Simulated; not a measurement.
# Pd3Cd3Pr3, PBE: a self-consistent calculation at fixed positions

Program: an electronic-structure code (development build), plane waves with its own PAW datasets. The cell is strained, with displaced atoms. It was generated, and needn't be a real material.

## Input

Lengths are in Å, energies in eV and positions fractional. Keys for the starting density, mixing and convergence are left out.

```yaml
crystal:
  lattice:
    - [7.741715, 0.057459, -0.098881]
    - [-3.821096, 6.669239, 0.117465]
    - [-0.051996, 0.041304, 3.896353]
  atoms:
    - { symbol: Pd, position: [0.334745, 0.6721, 0.023649] }
    - { symbol: Pd, position: [0.660851, 0.313475, 0.008702] }
    - { symbol: Cd, position: [0.257964, 0.010193, 0.99078] }
    - { symbol: Cd, position: [0.729874, 0.740435, 0.975735] }
    - { symbol: Cd, position: [0.995027, 0.266499, 0.963697] }
    - { symbol: Pd, position: [0.010561, 0.022773, 0.506269] }
    - { symbol: Pr, position: [0.602677, 0.018582, 0.522638] }
    - { symbol: Pr, position: [0.412817, 0.395051, 0.524667] }
    - { symbol: Pr, position: [0.996612, 0.575926, 0.455979] }
kpoints:
  mp_grid: { grid: [3, 3, 5], shift: [0.5, 0.5, 0.0] }
magnetization:
  spin_polarized: false
scf:
  occupations: { method: fermi_dirac }
  lower_state_search: "off"
hamiltonian:
  pseudopotentials: { kind: paw }
  xc: pbe
basis:
  ecutwfc: 420
```

## Result

- Free energy: -66489.1377 eV per cell, -7387.6820 eV per atom (its zero depends on the PAW datasets)
- Energy extrapolated to zero smearing: -66488.4600 eV per cell
- Valence electrons: 153
- k-points at the start of the run: 23
- Spin: not polarised

Electrons near each atom are the smooth valence density's integral over a sphere (radii in Å: Pd 1.40, Cd 1.40, Pr 1.40). The spheres may overlap, only waves up to 11 Å⁻¹ are summed, and the values aren't ionic charges.

| Atom | Electrons |
|---|---|
| Pd 1 | 17.29 |
| Pd 2 | 17.43 |
| Cd 3 | 18.89 |
| Cd 4 | 18.82 |
| Cd 5 | 18.95 |
| Pd 6 | 17.31 |
| Pr 7 | 10.47 |
| Pr 8 | 10.44 |
| Pr 9 | 10.43 |

Long-wave Fourier components of the smooth valence density, as its integral over the cell times exp(-iG·r), in electrons:

| h k l | d, Å | Re | Im |
|---|---|---|---|
| 1 0 0 | 6.745 | 7.40 | 0.20 |
| 0 1 0 | 6.696 | 10.1 | -6.99 |
| 1 -1 0 | 6.657 | 6.41 | 1.98 |
| 0 0 1 | 3.895 | 37.5 | 4.73 |
| 1 1 0 | 3.893 | 13.1 | -19.6 |
| 2 -1 0 | 3.869 | 9.71 | 17.0 |
| 1 -2 0 | 3.842 | 18.7 | -19.3 |
| 1 -1 -1 | 3.411 | -6.57 | -5.17 |
| 0 1 1 | 3.398 | -3.35 | 6.16 |
| 1 0 -1 | 3.391 | -7.46 | -1.13 |
| 2 0 0 | 3.373 | -1.78 | -3.49 |
| 1 0 1 | 3.355 | -12.3 | 1.73 |
| 0 2 0 | 3.348 | -6.26 | -6.15 |
| 0 1 -1 | 3.336 | -10.8 | -1.32 |

This state isn't known to be the ground state.
